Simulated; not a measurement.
# CePd3, PBE: a self-consistent calculation at fixed positions

Program: an electronic-structure code (development build), plane waves with its own PAW datasets. The cell is a known structure type with other elements put in, then strained and with its atoms displaced. It was generated, and needn't be a real material.

## Input

Lengths are in Å, energies in eV and positions fractional. Keys for the starting density, mixing and convergence are left out.

```yaml
crystal:
  lattice:
    - [4.262743, -0.090691, 0.087333]
    - [-0.090691, 4.2053, -0.041799]
    - [0.087333, -0.041799, 4.32394]
  atoms:
    - { symbol: Ce, position: [0.918427, 0.004774, 0.063294] }
    - { symbol: Pd, position: [0.006859, 0.580603, 0.537832] }
    - { symbol: Pd, position: [0.558499, 0.995655, 0.594082] }
    - { symbol: Pd, position: [0.507697, 0.465537, 0.048781] }
kpoints:
  mp_grid: { grid: [4, 4, 4], shift: [0.5, 0.0, 0.5] }
magnetization:
  spin_polarized: false
scf:
  occupations: { method: fermi_dirac }
  lower_state_search: "off"
hamiltonian:
  pseudopotentials: { kind: paw }
  xc: pbe
basis:
  ecutwfc: 420
```

## Result

- Free energy: -27496.3837 eV per cell, -6874.0959 eV per atom (its zero depends on the PAW datasets)
- Energy extrapolated to zero smearing: -27496.2913 eV per cell
- Valence electrons: 66
- k-points at the start of the run: 32
- Spin: not polarised

Electrons near each atom are the smooth valence density's integral over a sphere (radii in Å: Ce 1.40, Pd 1.40). The spheres may overlap, only waves up to 11 Å⁻¹ are summed, and the values aren't ionic charges.

| Atom | Electrons |
|---|---|
| Ce 1 | 9.57 |
| Pd 2 | 17.26 |
| Pd 3 | 17.37 |
| Pd 4 | 17.28 |

Long-wave Fourier components of the smooth valence density, as its integral over the cell times exp(-iG·r), in electrons:

| h k l | d, Å | Re | Im |
|---|---|---|---|
| 0 0 1 | 4.321 | -5.59 | 4.29 |
| 1 0 0 | 4.257 | -7.14 | 8.82 |
| 0 1 0 | 4.202 | -5.10 | 4.05 |
| 1 0 1 | 3.095 | -11.0 | -1.74 |
| 1 -1 0 | 3.056 | -6.03 | -1.41 |
| 0 1 -1 | 3.040 | -4.08 | -14.2 |
| 0 1 1 | 2.985 | -8.71 | -2.50 |
| 1 0 -1 | 2.974 | -8.50 | 0.96 |
| 1 1 0 | 2.929 | -5.33 | 13.8 |
| 1 -1 1 | 2.546 | 26.8 | -11.0 |
| 1 -1 -1 | 2.447 | 28.1 | 10.8 |
| 1 1 1 | 2.442 | 24.8 | -15.5 |
| 1 1 -1 | 2.408 | 28.3 | 5.92 |
| 0 0 2 | 2.160 | 18.6 | -17.6 |

This state isn't known to be the ground state.
